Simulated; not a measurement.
# SnTl2As2S6, LDA: a self-consistent calculation at fixed positions

Program: an electronic-structure code (development build), plane waves with its own PAW datasets. The cell is a slab in vacuum. It was generated, and needn't be a real material.

## Input

Lengths are in Å, energies in eV and positions fractional. Keys for the starting density, mixing and convergence are left out.

```yaml
crystal:
  lattice:
    - [7.38542, 0.0, 0.0]
    - [0.086004, 6.874694, 0.0]
    - [0.0, 0.0, 13.751582]
  atoms:
    - { symbol: Sn, position: [0.999851, 0.759013, 0.215287] }
    - { symbol: Tl, position: [0.387835, 0.237482, 0.079408] }
    - { symbol: Tl, position: [0.621219, 0.279341, 0.358176] }
    - { symbol: As, position: [0.921321, 0.252153, 0.075081] }
    - { symbol: As, position: [0.073529, 0.272657, 0.36042] }
    - { symbol: S, position: [0.7798, 0.782744, 0.363013] }
    - { symbol: S, position: [0.779775, 0.487412, 0.151903] }
    - { symbol: S, position: [0.775156, 0.991651, 0.125268] }
    - { symbol: S, position: [0.25032, 0.714981, 0.067832] }
    - { symbol: S, position: [0.24764, 0.036062, 0.266512] }
    - { symbol: S, position: [0.262073, 0.529336, 0.305222] }
kpoints:
  mp_grid: { grid: [3, 3, 1], shift: [0.5, 0.5, 0.0] }
magnetization:
  spin_polarized: false
scf:
  occupations: { method: methfessel_paxton, width: 0.0225 }
  lower_state_search: "off"
hamiltonian:
  pseudopotentials: { kind: paw }
  xc: lda
basis:
  ecutwfc: 420
```

## Result

- Free energy: -42933.7209 eV per cell, -3903.0655 eV per atom (its zero depends on the PAW datasets)
- Energy extrapolated to zero smearing: -42933.7209 eV per cell
- Valence electrons: 106
- k-points at the start of the run: 5
- Spin: not polarised

Electrons near each atom are the smooth valence density's integral over a sphere (radii in Å: Sn 1.40, Tl 1.40, As 1.40, S 1.32). The spheres may overlap, only waves up to 11 Å⁻¹ are summed, and the values aren't ionic charges.

| Atom | Electrons |
|---|---|
| Sn 1 | 12.09 |
| Tl 2 | 11.10 |
| Tl 3 | 11.09 |
| As 4 | 14.02 |
| As 5 | 13.69 |
| S 6 | 4.99 |
| S 7 | 5.25 |
| S 8 | 5.24 |
| S 9 | 4.94 |
| S 10 | 5.08 |
| S 11 | 5.07 |

Long-wave Fourier components of the smooth valence density, as its integral over the cell times exp(-iG·r), in electrons:

| h k l | d, Å | Re | Im |
|---|---|---|---|
| 0 0 1 | 13.752 | 16.1 | -73.6 |
| 1 0 0 | 7.385 | 22.4 | 0.58 |
| 0 0 2 | 6.876 | -9.93 | -5.65 |
| 0 1 0 | 6.875 | -2.67 | -26.9 |
| 1 0 1 | 6.506 | 3.97 | -18.7 |
| 1 0 -1 | 6.506 | 3.36 | 17.0 |
| 0 1 1 | 6.149 | -9.40 | -0.70 |
| 0 1 -1 | 6.149 | 16.0 | -4.64 |
| 1 1 0 | 5.064 | 0.75 | 5.20 |
| 1 0 2 | 5.032 | -5.61 | -1.84 |
| 1 0 -2 | 5.032 | -10.9 | 6.19 |
| 1 -1 0 | 5.001 | -0.66 | -3.20 |
| 0 1 2 | 4.862 | 6.51 | -20.1 |
| 0 1 -2 | 4.862 | -6.02 | -10.5 |

This state isn't known to be the ground state.
